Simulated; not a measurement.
# S2CrK, PBE: a self-consistent calculation at fixed positions

Program: an electronic-structure code (development build), plane waves with its own PAW datasets. The cell is a known structure type with other elements put in, at an estimated volume. It was generated, and needn't be a real material.

## Input

Lengths are in Å, energies in eV and positions fractional. Keys for the starting density, mixing and convergence are left out.

```yaml
crystal:
  lattice:
    - [0.0, 3.694086, 0.0]
    - [3.199477, -1.847043, 0.0]
    - [-1.06496, 1.847043, -7.183895]
  atoms:
    - { symbol: S, position: [0.77273, 0.72715, 0.18169] }
    - { symbol: S, position: [0.22727, 0.27285, 0.81831] }
    - { symbol: Cr, position: [0.5, 0.0, 0.0] }
    - { symbol: K, position: [0.0, 0.5, 0.5] }
kpoints:
  mp_grid: { grid: [6, 6, 3], shift: [0.0, 0.0, 0.0] }
magnetization:
  spin_polarized: false
scf:
  occupations: { method: gaussian, width: 0.0292 }
  lower_state_search: "off"
hamiltonian:
  pseudopotentials: { kind: paw }
  xc: pbe
basis:
  ecutwfc: 420
```

## Result

- Free energy: -6721.8623 eV per cell, -1680.4656 eV per atom (its zero depends on the PAW datasets)
- Energy extrapolated to zero smearing: -6721.8590 eV per cell
- Valence electrons: 35
- k-points at the start of the run: 56
- Spin: not polarised

Electrons near each atom are the smooth valence density's integral over a sphere (radii in Å: S 1.32, Cr 1.40, K 1.40). The spheres may overlap, only waves up to 11 Å⁻¹ are summed, and the values aren't ionic charges.

| Atom | Electrons |
|---|---|
| S 1 | 5.32 |
| S 2 | 5.32 |
| Cr 3 | 13.15 |
| K 4 | 7.88 |

Long-wave Fourier components of the smooth valence density, as its integral over the cell times exp(-iG·r), in electrons:

| h k l | d, Å | Re | Im |
|---|---|---|---|
| 0 0 1 | 7.184 | 9.39 | 0.00 |
| 0 0 2 | 3.592 | 11.5 | 0.00 |
| 0 1 0 | 3.165 | 3.53 | 0.00 |
| 1 0 0 | 3.164 | -3.54 | 0.00 |
| 1 -1 1 | 3.164 | -3.54 | 0.00 |
| 1 0 1 | 3.067 | -9.34 | 0.00 |
| 1 -1 0 | 3.067 | -9.34 | 0.00 |
| 0 1 -1 | 3.067 | 9.34 | 0.00 |
| 0 1 1 | 2.751 | 17.2 | 0.00 |
| 1 0 -1 | 2.751 | -17.2 | 0.00 |
| 1 -1 2 | 2.751 | -17.2 | 0.00 |
| 1 0 2 | 2.569 | -1.56 | 0.00 |
| 1 -1 -1 | 2.569 | -1.56 | 0.00 |
| 0 1 -2 | 2.569 | 1.56 | 0.00 |

This state isn't known to be the ground state.
